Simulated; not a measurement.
# NaCrS2, LC-ωPBE: a self-consistent calculation at fixed positions

Program: an electronic-structure code (development build), plane waves with its own PAW datasets. The cell is a known structure type with other elements put in, at an estimated volume. It was generated, and needn't be a real material.

## Input

Lengths are in Å, energies in eV and positions fractional. Keys for the starting density, mixing and convergence are left out.

```yaml
crystal:
  lattice:
    - [1.787128, 3.09539, 0.0]
    - [-1.787128, 3.09539, 0.0]
    - [0.0, -2.063593, 6.460025]
  atoms:
    - { symbol: Na, position: [0.5, 0.5, 0.5] }
    - { symbol: Cr, position: [0.0, 0.0, 0.0], spin: 3.0 }
    - { symbol: S, position: [0.2655, 0.2655, 0.7965] }
    - { symbol: S, position: [0.7345, 0.7345, 0.2035] }
kpoints:
  mp_grid: { grid: [4, 4, 2], shift: [0, 0, 0] }
magnetization:
  spin_polarized: true
scf:
  occupations: { method: fermi_dirac }
hamiltonian:
  pseudopotentials: { kind: paw }
  xc: lc_wpbe
basis:
  ecutwfc: 420
```

## Result

The hybrid ran on the mesh above. Its free energy and density were then corrected to a 6×6×3 mesh, by adding the change that a PBE run showed between the two meshes.

- Free energy: -6677.1284 eV per cell, -1669.2821 eV per atom (its zero depends on the PAW datasets)
- Valence electrons: 35
- k-points at the start of the run: 14
- Spin: collinear
- Total spin moment of the cell: about 3.0 μB

Electrons near each atom are the smooth valence density's integral over a sphere (radii in Å: Na 1.40, Cr 1.40, S 1.32). The spheres may overlap, only waves up to 11 Å⁻¹ are summed, and the values aren't ionic charges. The spin moments are the program's own, from other spheres that don't overlap.

| Atom | Electrons | Spin moment, μB |
|---|---|---|
| Na 1 | 8.31 | -0.01 |
| Cr 2 | 13.19 | 2.88 |
| S 3 | 5.48 | -0.09 |
| S 4 | 5.48 | -0.09 |

Long-wave Fourier components of the smooth valence density, as its integral over the cell times exp(-iG·r), in electrons:

| h k l | d, Å | Re | Im |
|---|---|---|---|
| 0 0 1 | 6.460 | 7.29 | 0.00 |
| 0 0 2 | 3.230 | 11.5 | 0.00 |
| 0 1 0 | 3.057 | 2.14 | 0.00 |
| 1 1 -1 | 3.057 | 2.14 | 0.00 |
| 1 0 0 | 3.057 | 2.14 | 0.00 |
| 0 1 -1 | 2.949 | 10.6 | 0.00 |
| 1 1 0 | 2.949 | 10.6 | 0.00 |
| 1 0 -1 | 2.949 | 10.6 | 0.00 |
| 0 1 1 | 2.608 | 18.3 | 0.00 |
| 1 0 1 | 2.608 | 18.3 | 0.00 |
| 1 1 -2 | 2.608 | 18.3 | 0.00 |
| 0 1 -2 | 2.419 | 0.34 | 0.00 |
| 1 0 -2 | 2.419 | 0.34 | 0.00 |
| 1 1 1 | 2.419 | 0.34 | 0.00 |

This state isn't known to be the ground state. A hybrid can settle in a wrong state on a partly filled d or f shell, so these values are doubtful.
